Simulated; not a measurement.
# La2S2F2, a composed functional: a self-consistent calculation at fixed positions

Program: an electronic-structure code (development build), plane waves with its own PAW datasets. The cell is a known structure type with other elements put in, at an estimated volume, with no exact symmetry. It was generated, and needn't be a real material.

## Input

Lengths are in Å, energies in eV and positions fractional. Keys for the starting density, mixing and convergence are left out.

```yaml
crystal:
  lattice:
    - [4.11383678, 0.00443799, -0.04414542]
    - [0.00443799, 3.9721077, -0.06357878]
    - [-0.07646188, -0.11012306, 7.21461256]
  atoms:
    - { symbol: La, position: [0.228591, 0.229172, 0.239372] }
    - { symbol: La, position: [0.747867, 0.739613, 0.774099] }
    - { symbol: S, position: [0.260601, 0.255373, 0.661591] }
    - { symbol: S, position: [0.758902, 0.737872, 0.335034] }
    - { symbol: F, position: [0.738888, 0.256553, 0.998578] }
    - { symbol: F, position: [0.241383, 0.764102, 0.001145] }
kpoints:
  mp_grid: { grid: [5, 5, 3], shift: [0.0, 0.5, 0.5] }
magnetization:
  spin_polarized: false
scf:
  occupations: { method: fermi_dirac, width: 0.1128 }
  lower_state_search: "off"
hamiltonian:
  pseudopotentials: { kind: paw }
  xc: { exchange: r2scan, correlation: pbesol }
basis:
  ecutwfc: 500
```

## Result

- Free energy: -16004.6902 eV per cell, -2667.4484 eV per atom (its zero depends on the PAW datasets)
- Energy extrapolated to zero smearing: -16004.6902 eV per cell
- Valence electrons: 48
- k-points at the start of the run: 38
- Spin: not polarised

Electrons near each atom are the smooth valence density's integral over a sphere (radii in Å: La 1.40, S 1.32, F 0.96). The spheres may overlap, only waves up to 11 Å⁻¹ are summed, and the values aren't ionic charges.

| Atom | Electrons |
|---|---|
| La 1 | 8.06 |
| La 2 | 8.05 |
| S 3 | 5.46 |
| S 4 | 5.46 |
| F 5 | 6.76 |
| F 6 | 6.76 |

Long-wave Fourier components of the smooth valence density, as its integral over the cell times exp(-iG·r), in electrons:

| h k l | d, Å | Re | Im |
|---|---|---|---|
| 0 0 1 | 7.211 | 9.87 | -0.13 |
| 1 0 0 | 4.113 | 0.59 | 0.04 |
| 0 1 0 | 3.971 | 0.23 | 0.00 |
| 1 0 -1 | 3.606 | 4.19 | 1.66 |
| 0 0 2 | 3.605 | -1.42 | 0.81 |
| 1 0 1 | 3.541 | -4.17 | -0.65 |
| 0 1 -1 | 3.525 | 4.40 | 1.34 |
| 0 1 1 | 3.433 | -3.31 | -0.38 |
| 1 1 0 | 2.859 | -1.36 | -1.06 |
| 1 -1 0 | 2.854 | 1.54 | -1.96 |
| 1 0 -2 | 2.740 | 5.15 | -0.18 |
| 0 1 -2 | 2.712 | 5.29 | 0.20 |
| 1 1 -1 | 2.692 | 12.8 | -0.22 |
| 1 0 2 | 2.683 | -5.84 | 0.17 |

This state isn't known to be the ground state.
